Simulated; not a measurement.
# Si2Cl2Be2, r2SCAN: a self-consistent calculation at fixed positions

Program: an electronic-structure code (development build), plane waves with its own PAW datasets. The cell is a known structure type with other elements put in, then strained and with its atoms displaced. It was generated, and needn't be a real material.

## Input

Lengths are in Å, energies in eV and positions fractional. Keys for the starting density, mixing and convergence are left out.

```yaml
crystal:
  lattice:
    - [3.817562, -0.172336, 0.204734]
    - [-0.172336, 3.772701, -0.020044]
    - [0.347176, -0.033989, 6.535217]
  atoms:
    - { symbol: Si, position: [0.252165, 0.255067, 0.204344] }
    - { symbol: Si, position: [0.756266, 0.768762, 0.792855] }
    - { symbol: Cl, position: [0.243079, 0.252989, 0.647423] }
    - { symbol: Cl, position: [0.751682, 0.756518, 0.348012] }
    - { symbol: Be, position: [0.736037, 0.25826, 0.997709] }
    - { symbol: Be, position: [0.269705, 0.764495, 0.998502] }
kpoints:
  mp_grid: { grid: [5, 5, 3], shift: [0.0, 0.5, 0.5] }
magnetization:
  spin_polarized: false
scf:
  occupations: { method: fermi_dirac }
  lower_state_search: "off"
hamiltonian:
  pseudopotentials: { kind: paw }
  xc: r2scan
basis:
  ecutwfc: 500
```

## Result

- Free energy: -3628.3817 eV per cell, -604.7303 eV per atom (its zero depends on the PAW datasets)
- Energy extrapolated to zero smearing: -3628.3473 eV per cell
- Valence electrons: 26
- k-points at the start of the run: 38
- Spin: not polarised

Electrons near each atom are the smooth valence density's integral over a sphere (radii in Å: Si 1.40, Cl 1.28, Be 1.31). The spheres may overlap, only waves up to 11 Å⁻¹ are summed, and the values aren't ionic charges.

| Atom | Electrons |
|---|---|
| Si 1 | 3.15 |
| Si 2 | 3.16 |
| Cl 3 | 6.18 |
| Cl 4 | 6.18 |
| Be 5 | 1.99 |
| Be 6 | 1.98 |

Long-wave Fourier components of the smooth valence density, as its integral over the cell times exp(-iG·r), in electrons:

| h k l | d, Å | Re | Im |
|---|---|---|---|
| 0 0 1 | 6.507 | -2.35 | -0.05 |
| 0 1 0 | 3.761 | 0.31 | -0.01 |
| 1 0 1 | 3.437 | 3.62 | 0.24 |
| 0 1 -1 | 3.261 | -3.90 | 0.08 |
| 0 0 2 | 3.254 | -2.85 | -0.06 |
| 0 1 1 | 3.252 | 3.95 | 0.05 |
| 1 0 -1 | 3.134 | -4.13 | -0.08 |
| 1 -1 0 | 2.798 | 6.97 | 0.32 |
| 1 -1 1 | 2.649 | -3.73 | -0.24 |
| 1 0 2 | 2.609 | -6.26 | -0.23 |
| 1 1 0 | 2.557 | -5.95 | 0.13 |
| 1 -1 -1 | 2.499 | -2.99 | -0.09 |
| 0 1 -2 | 2.465 | 5.35 | -0.33 |
| 0 1 2 | 2.457 | -5.40 | 0.04 |

This state isn't known to be the ground state.
